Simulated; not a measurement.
# Cr2Fe2Li2O8, PBE +U: a self-consistent calculation at fixed positions

Program: an electronic-structure code (development build), plane waves with its own PAW datasets. The cell is a known structure type with other elements put in, at an estimated volume. It was generated, and needn't be a real material.

## Input

Lengths are in Å, energies in eV and positions fractional. Keys for the starting density, mixing and convergence are left out.

```yaml
crystal:
  lattice:
    - [0.0, 5.66157437, 0.0]
    - [5.50761129, 0.0, 0.0]
    - [2.75380564, 2.83078768, -4.26323358]
  atoms:
    - { symbol: Cr, position: [0.625, 0.375, 0.25] }
    - { symbol: Cr, position: [0.375, 0.625, 0.75] }
    - { symbol: Fe, position: [0.0, 0.0, 0.0] }
    - { symbol: Fe, position: [0.5, 0.0, 0.0] }
    - { symbol: Li, position: [0.0, 0.0, 0.5] }
    - { symbol: Li, position: [0.0, 0.5, 0.5] }
    - { symbol: O, position: [0.25, 0.25, 0.5] }
    - { symbol: O, position: [0.75, 0.25, 0.5] }
    - { symbol: O, position: [0.75, 0.75, 0.5] }
    - { symbol: O, position: [0.25, 0.75, 0.5] }
    - { symbol: O, position: [0.25, 0.25, 0.0] }
    - { symbol: O, position: [0.25, 0.75, 0.0] }
    - { symbol: O, position: [0.75, 0.25, 0.0] }
    - { symbol: O, position: [0.75, 0.75, 0.0] }
kpoints:
  mp_grid: { grid: [4, 4, 4], shift: [0.0, 0.0, 0.0] }
magnetization:
  spin_polarized: true
scf:
  occupations: { method: fermi_dirac }
hamiltonian:
  pseudopotentials: { kind: paw }
  xc: pbe
  hubbard:
    projectors: all-electron-ortho-atomic
    sites: [{ species: Cr, l: d, u_eff: 5.2 }]
basis:
  ecutwfc: 420
```

## Result

- Free energy: -20658.8138 eV per cell, -1475.6296 eV per atom (its zero depends on the PAW datasets)
- Energy extrapolated to zero smearing: -20658.7566 eV per cell
- Valence electrons: 114
- k-points at the start of the run: 36 (the crystal's symmetry wasn't imposed)
- Spin: collinear
- Total spin moment of the cell: about -5.6 μB

Electrons near each atom are the smooth valence density's integral over a sphere (radii in Å: Cr 1.40, Fe 1.40, Li 1.40, O 0.95). The spheres may overlap, only waves up to 11 Å⁻¹ are summed, and the values aren't ionic charges. The spin moments are the program's own, from other spheres that don't overlap.

| Atom | Electrons | Spin moment, μB |
|---|---|---|
| Cr 1 | 15.30 | 1.37 |
| Cr 2 | 15.30 | 1.37 |
| Fe 3 | 15.94 | -3.51 |
| Fe 4 | 15.94 | -3.51 |
| Li 5 | 3.88 | 0.00 |
| Li 6 | 3.88 | 0.00 |
| O 7 | 5.71 | -0.14 |
| O 8 | 5.71 | -0.14 |
| O 9 | 5.71 | -0.14 |
| O 10 | 5.71 | -0.14 |
| O 11 | 5.81 | -0.17 |
| O 12 | 5.81 | -0.17 |
| O 13 | 5.81 | -0.17 |
| O 14 | 5.81 | -0.17 |

Long-wave Fourier components of the smooth valence density, as its integral over the cell times exp(-iG·r), in electrons:

| h k l | d, Å | Re | Im |
|---|---|---|---|
| 1 0 1 | 4.716 | 11.4 | 0.00 |
| 1 0 0 | 4.716 | -11.4 | 0.00 |
| 0 1 0 | 4.626 | 10.8 | 0.00 |
| 0 1 1 | 4.626 | 10.8 | 0.00 |
| 0 0 1 | 4.263 | 21.4 | 0.00 |
| 1 -1 1 | 2.897 | -17.8 | 0.00 |
| 1 1 2 | 2.897 | -17.8 | 0.00 |
| 1 1 0 | 2.897 | 17.8 | 0.00 |
| 1 -1 -1 | 2.897 | 17.8 | 0.00 |
| 2 0 1 | 2.831 | 0.47 | 0.00 |
| 0 2 1 | 2.754 | 35.1 | 0.00 |
| 1 0 2 | 2.540 | 15.1 | 0.00 |
| 1 0 -1 | 2.540 | -15.1 | 0.00 |
| 0 1 -1 | 2.526 | 31.9 | 0.00 |

This state isn't known to be the ground state.
